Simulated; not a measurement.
# Nb4Ir4Ge4, a composed functional: a self-consistent calculation at fixed positions

Program: an electronic-structure code (development build), plane waves with its own PAW datasets. The cell is strained, with displaced atoms. It was generated, and needn't be a real material.

## Input

Lengths are in Å, energies in eV and positions fractional. Keys for the starting density, mixing and convergence are left out.

```yaml
crystal:
  lattice:
    - [6.371755, -0.324123, 0.15392]
    - [-0.195439, 3.791273, -0.1689]
    - [0.176723, -0.32161, 7.042566]
  atoms:
    - { symbol: Nb, position: [0.967515, 0.226469, 0.688465] }
    - { symbol: Nb, position: [0.503822, 0.744113, 0.187411] }
    - { symbol: Nb, position: [0.472098, 0.242117, 0.839057] }
    - { symbol: Nb, position: [0.015714, 0.722534, 0.33756] }
    - { symbol: Ir, position: [0.348973, 0.240326, 0.452486] }
    - { symbol: Ir, position: [0.131562, 0.731896, 0.928344] }
    - { symbol: Ir, position: [0.859076, 0.249346, 0.050548] }
    - { symbol: Ir, position: [0.659057, 0.761789, 0.560792] }
    - { symbol: Ge, position: [0.746733, 0.233305, 0.38208] }
    - { symbol: Ge, position: [0.754936, 0.734677, 0.865992] }
    - { symbol: Ge, position: [0.237918, 0.252984, 0.131495] }
    - { symbol: Ge, position: [0.270128, 0.774278, 0.636139] }
kpoints:
  mp_grid: { grid: [3, 5, 3], shift: [0.0, 0.0, 0.0] }
magnetization:
  spin_polarized: false
scf:
  occupations: { method: fermi_dirac }
  lower_state_search: "off"
hamiltonian:
  pseudopotentials: { kind: paw }
  xc: { exchange: r2scan, correlation: pbe }
basis:
  ecutwfc: 500
```

## Result

- Free energy: -83250.9841 eV per cell, -6937.5820 eV per atom (its zero depends on the PAW datasets)
- Energy extrapolated to zero smearing: -83250.9171 eV per cell
- Valence electrons: 176
- k-points at the start of the run: 23
- Spin: not polarised

Electrons near each atom are the smooth valence density's integral over a sphere (radii in Å: Nb 1.40, Ir 1.40, Ge 1.40). The spheres may overlap, only waves up to 11 Å⁻¹ are summed, and the values aren't ionic charges.

| Atom | Electrons |
|---|---|
| Nb 1 | 11.73 |
| Nb 2 | 11.50 |
| Nb 3 | 11.61 |
| Nb 4 | 11.54 |
| Ir 5 | 16.56 |
| Ir 6 | 16.69 |
| Ir 7 | 16.60 |
| Ir 8 | 16.71 |
| Ge 9 | 14.16 |
| Ge 10 | 14.25 |
| Ge 11 | 14.04 |
| Ge 12 | 14.33 |

Long-wave Fourier components of the smooth valence density, as the integral over the cell of the density times exp(-iG·r), in electrons:

| h k l | d, Å | Re | Im |
|---|---|---|---|
| 0 0 1 | 7.016 | -0.97 | 4.24 |
| 1 0 0 | 6.342 | 2.19 | 0.61 |
| 1 0 1 | 4.808 | 13.8 | -0.25 |
| 1 0 -1 | 4.609 | 16.6 | -2.24 |
| 0 1 0 | 3.766 | 1.71 | -0.27 |
| 0 0 2 | 3.508 | 13.2 | 3.82 |
| 0 1 -1 | 3.444 | 13.8 | -4.09 |
| 1 -1 0 | 3.388 | -1.21 | 0.76 |
| 0 1 1 | 3.205 | -23.2 | 0.40 |
| 1 -1 1 | 3.179 | 1.07 | 0.95 |
| 2 0 0 | 3.171 | -22.8 | 5.07 |
| 1 0 2 | 3.127 | -14.4 | 5.63 |
| 1 1 0 | 3.106 | -3.04 | -0.55 |
| 1 0 -2 | 3.016 | 15.5 | -0.15 |

This state isn't known to be the ground state.
